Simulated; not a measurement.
# MnCo, PBE: a self-consistent calculation at fixed positions

Program: an electronic-structure code (development build), plane waves with its own PAW datasets. The cell is a known structure type with other elements put in, at an estimated volume. It was generated, and needn't be a real material.

## Input

Lengths are in Å, energies in eV and positions fractional. Keys for the starting density, mixing and convergence are left out.

```yaml
crystal:
  lattice:
    - [3.65640737, 1.82820368, 1.82820368]
    - [1.82820368, 3.65640737, 1.82820368]
    - [1.82820368, 1.82820368, 3.65640737]
  atoms:
    - { symbol: Mn, position: [0.0, 0.0, 0.0], spin: 2.98, spin_axis: [0.0, 0.0, 1.0] }
    - { symbol: Co, position: [0.5, 0.5, 0.5], spin: 1.99, spin_axis: [0.86603, 0.0, -0.5] }
kpoints:
  mp_grid: { grid: [8, 8, 8], shift: [0.0, 0.0, 0.0] }
magnetization:
  noncollinear: true
  spin_orbit: false
scf:
  occupations: { method: fermi_dirac }
hamiltonian:
  pseudopotentials: { kind: paw }
  xc: pbe
basis:
  ecutwfc: 420
```

## Result

The moments were held by a constraint that the input above leaves out: spin_locking {"lock_directions": true}.

- Free energy: -9024.5711 eV per cell, -4512.2855 eV per atom (its zero depends on the PAW datasets)
- Energy extrapolated to zero smearing: -9024.5124 eV per cell
- Valence electrons: 32
- k-points at the start of the run: 65
- Spin: spinor wavefunctions
- Total spin moment of the cell: about (0.9, 0.0, 1.1) μB

Electrons near each atom are the smooth valence density's integral over a sphere (radii in Å: Mn 1.40, Co 1.39). The spheres may overlap, only waves up to 11 Å⁻¹ are summed, and the values aren't ionic charges. The spin moments are the program's own, under a smooth weight round each atom that overlaps its neighbours', so an atom can show some of a neighbour's spin and they needn't add up to the total.

| Atom | Electrons | Spin moment (x, y, z), μB |
|---|---|---|
| Mn 1 | 14.75 | 0.01, 0.00, 1.49 |
| Co 2 | 16.79 | 0.87, 0.00, -0.47 |

Long-wave Fourier components of the smooth valence density, as its integral over the cell times exp(-iG·r), in electrons:

| h k l | d, Å | Re | Im |
|---|---|---|---|
| 1 1 1 | 4.222 | -2.15 | 0.00 |
| 0 1 0 | 2.205 | -2.14 | 0.00 |
| 0 0 1 | 2.205 | -2.14 | 0.00 |
| 1 0 0 | 2.205 | -2.14 | 0.00 |
| 0 1 1 | 2.111 | 17.8 | 0.00 |
| 1 0 1 | 2.111 | 17.8 | 0.00 |
| 1 1 0 | 2.111 | 17.8 | 0.00 |
| 2 2 2 | 2.111 | 17.8 | 0.00 |
| 1 2 1 | 1.828 | 15.5 | 0.00 |
| 1 1 2 | 1.828 | 15.5 | 0.00 |
| 2 1 1 | 1.828 | 15.5 | 0.00 |
| 1 2 2 | 1.678 | -1.95 | 0.00 |
| 2 2 1 | 1.678 | -1.95 | 0.00 |
| 2 1 2 | 1.678 | -1.95 | 0.00 |
